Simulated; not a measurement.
# Sr4Al8, a composed functional: a self-consistent calculation at fixed positions

Program: an electronic-structure code (development build), plane waves with its own PAW datasets. The cell is a known structure type with other elements put in, at an estimated volume. It was generated, and needn't be a real material.

## Input

Lengths are in Å, energies in eV and positions fractional. Keys for the starting density, mixing and convergence are left out.

```yaml
crystal:
  lattice:
    - [6.408176, 0.0, 0.0]
    - [-3.204088, 5.549648, 0.0]
    - [0.0, 0.0, 10.3295]
  atoms:
    - { symbol: Sr, position: [0.3333, 0.6667, 0.06071] }
    - { symbol: Sr, position: [0.6666, 0.3333, 0.56071] }
    - { symbol: Sr, position: [0.3333, 0.6667, 0.43929] }
    - { symbol: Sr, position: [0.6667, 0.3334, 0.93929] }
    - { symbol: Al, position: [0.0, 0.0, 0.0] }
    - { symbol: Al, position: [0.0, 0.0, 0.5] }
    - { symbol: Al, position: [0.83317, 0.6663, 0.25] }
    - { symbol: Al, position: [0.16687, 0.83317, 0.75] }
    - { symbol: Al, position: [0.3337, 0.16687, 0.25] }
    - { symbol: Al, position: [0.16683, 0.3337, 0.75] }
    - { symbol: Al, position: [0.83313, 0.16683, 0.25] }
    - { symbol: Al, position: [0.6663, 0.83313, 0.75] }
kpoints:
  mp_grid: { grid: [3, 3, 2], shift: [0.0, 0.0, 0.0] }
magnetization:
  spin_polarized: false
scf:
  occupations: { method: gaussian, width: 0.0667 }
  lower_state_search: "off"
hamiltonian:
  pseudopotentials: { kind: paw }
  xc: { exchange: { pbe: 0.87, slater: 0.13 }, correlation: vwn5 }
basis:
  ecutwfc: 420
```

## Result

- Free energy: -18643.4927 eV per cell, -1553.6244 eV per atom (its zero depends on the PAW datasets)
- Energy extrapolated to zero smearing: -18643.4751 eV per cell
- Valence electrons: 64
- k-points at the start of the run: 10
- Spin: not polarised

Electrons near each atom are the smooth valence density's integral over a sphere (radii in Å: Sr 1.40, Al 1.40). The spheres may overlap, only waves up to 11 Å⁻¹ are summed, and the values aren't ionic charges.

| Atom | Electrons |
|---|---|
| Sr 1 | 8.00 |
| Sr 2 | 8.00 |
| Sr 3 | 8.00 |
| Sr 4 | 8.00 |
| Al 5 | 1.77 |
| Al 6 | 1.77 |
| Al 7 | 1.75 |
| Al 8 | 1.75 |
| Al 9 | 1.75 |
| Al 10 | 1.75 |
| Al 11 | 1.75 |
| Al 12 | 1.75 |

Long-wave Fourier components of the smooth valence density, as the integral over the cell of the density times exp(-iG·r), in electrons:

| h k l | d, Å | Re | Im |
|---|---|---|---|
| 0 1 0 | 5.550 | -9.29 | 0.00 |
| 1 0 0 | 5.550 | -9.29 | 0.00 |
| 1 -1 0 | 5.550 | -9.29 | 0.00 |
| 0 0 2 | 5.165 | 13.9 | 0.00 |
| 0 1 1 | 4.889 | 6.09 | 0.00 |
| 0 1 -1 | 4.889 | -6.09 | 0.00 |
| 1 0 1 | 4.889 | -6.09 | 0.00 |
| 1 0 -1 | 4.889 | 6.09 | 0.00 |
| 1 -1 1 | 4.889 | 6.09 | 0.00 |
| 1 -1 -1 | 4.889 | -6.09 | 0.00 |
| 0 1 2 | 3.781 | -7.18 | 0.00 |
| 0 1 -2 | 3.781 | -7.18 | 0.00 |
| 1 0 2 | 3.781 | -7.18 | 0.00 |
| 1 0 -2 | 3.781 | -7.18 | 0.00 |

This state isn't known to be the ground state.
